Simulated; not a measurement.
# MgCl2O2H4Zn, LDA: a self-consistent calculation at fixed positions

Program: an electronic-structure code (development build), plane waves with its own PAW datasets. The cell is a crystal's, with a point defect. It was generated, and needn't be a real material.

## Input

Lengths are in Å, energies in eV and positions fractional. Keys for the starting density, mixing and convergence are left out.

```yaml
crystal:
  lattice:
    - [3.954188, 4.696647, 0.009494]
    - [3.941823, -4.685934, -0.029335]
    - [0.588606, -0.015563, -3.812084]
  atoms:
    - { symbol: Mg, position: [0.992869, 0.994068, 0.99987] }
    - { symbol: Cl, position: [0.239136, 0.22808, 0.434303] }
    - { symbol: Cl, position: [0.75171, 0.755545, 0.569102] }
    - { symbol: O, position: [0.249457, 0.765204, 0.983919] }
    - { symbol: O, position: [0.765228, 0.242784, 0.013857] }
    - { symbol: H, position: [0.413964, 0.79742, 0.96814] }
    - { symbol: H, position: [0.195624, 0.605622, 0.990543] }
    - { symbol: H, position: [0.595521, 0.186549, 0.042408] }
    - { symbol: H, position: [0.809393, 0.407176, 0.95338] }
    - { symbol: Zn, position: [0.608544, 0.25378, 0.514472] }
kpoints:
  mp_grid: { grid: [3, 3, 5], shift: [0.0, 0.0, 0.0] }
magnetization:
  spin_polarized: false
scf:
  occupations: { method: tetrahedron }
  lower_state_search: "off"
hamiltonian:
  pseudopotentials: { kind: paw }
  xc: lda
basis:
  ecutwfc: 420
```

## Result

- Free energy: -8411.1588 eV per cell, -841.1159 eV per atom (its zero depends on the PAW datasets)
- Valence electrons: 52
- k-points at the start of the run: 23
- Spin: not polarised

Electrons near each atom are the smooth valence density's integral over a sphere (radii in Å: Mg 1.40, Cl 1.28, O 0.95, H 0.66, Zn 1.40). The spheres may overlap, only waves up to 11 Å⁻¹ are summed, and the values aren't ionic charges.

| Atom | Electrons |
|---|---|
| Mg 1 | 8.78 |
| Cl 2 | 6.23 |
| Cl 3 | 6.16 |
| O 4 | 5.95 |
| O 5 | 5.96 |
| H 6 | 0.96 |
| H 7 | 1.01 |
| H 8 | 0.91 |
| H 9 | 0.96 |
| Zn 10 | 11.40 |

Long-wave Fourier components of the smooth valence density, as its integral over the cell times exp(-iG·r), in electrons:

| h k l | d, Å | Re | Im |
|---|---|---|---|
| 1 0 0 | 6.010 | 0.59 | 7.15 |
| 0 1 0 | 5.987 | 9.60 | -10.3 |
| 1 -1 0 | 4.691 | -0.34 | -7.95 |
| 1 1 0 | 3.900 | 15.5 | 6.42 |
| 0 0 1 | 3.811 | 2.09 | 1.27 |
| 0 1 1 | 3.413 | 3.56 | 8.95 |
| 1 0 1 | 3.398 | 10.9 | -6.10 |
| 1 0 -1 | 3.064 | 15.9 | -4.34 |
| 0 1 -1 | 3.047 | 10.0 | 8.98 |
| 2 0 0 | 3.005 | -7.53 | -7.18 |
| 0 2 0 | 2.993 | -17.7 | 0.52 |
| 1 -1 -1 | 2.970 | -4.95 | 7.56 |
| 1 1 1 | 2.965 | 16.4 | -5.36 |
| 1 -1 1 | 2.946 | -3.75 | 6.38 |

This state isn't known to be the ground state.
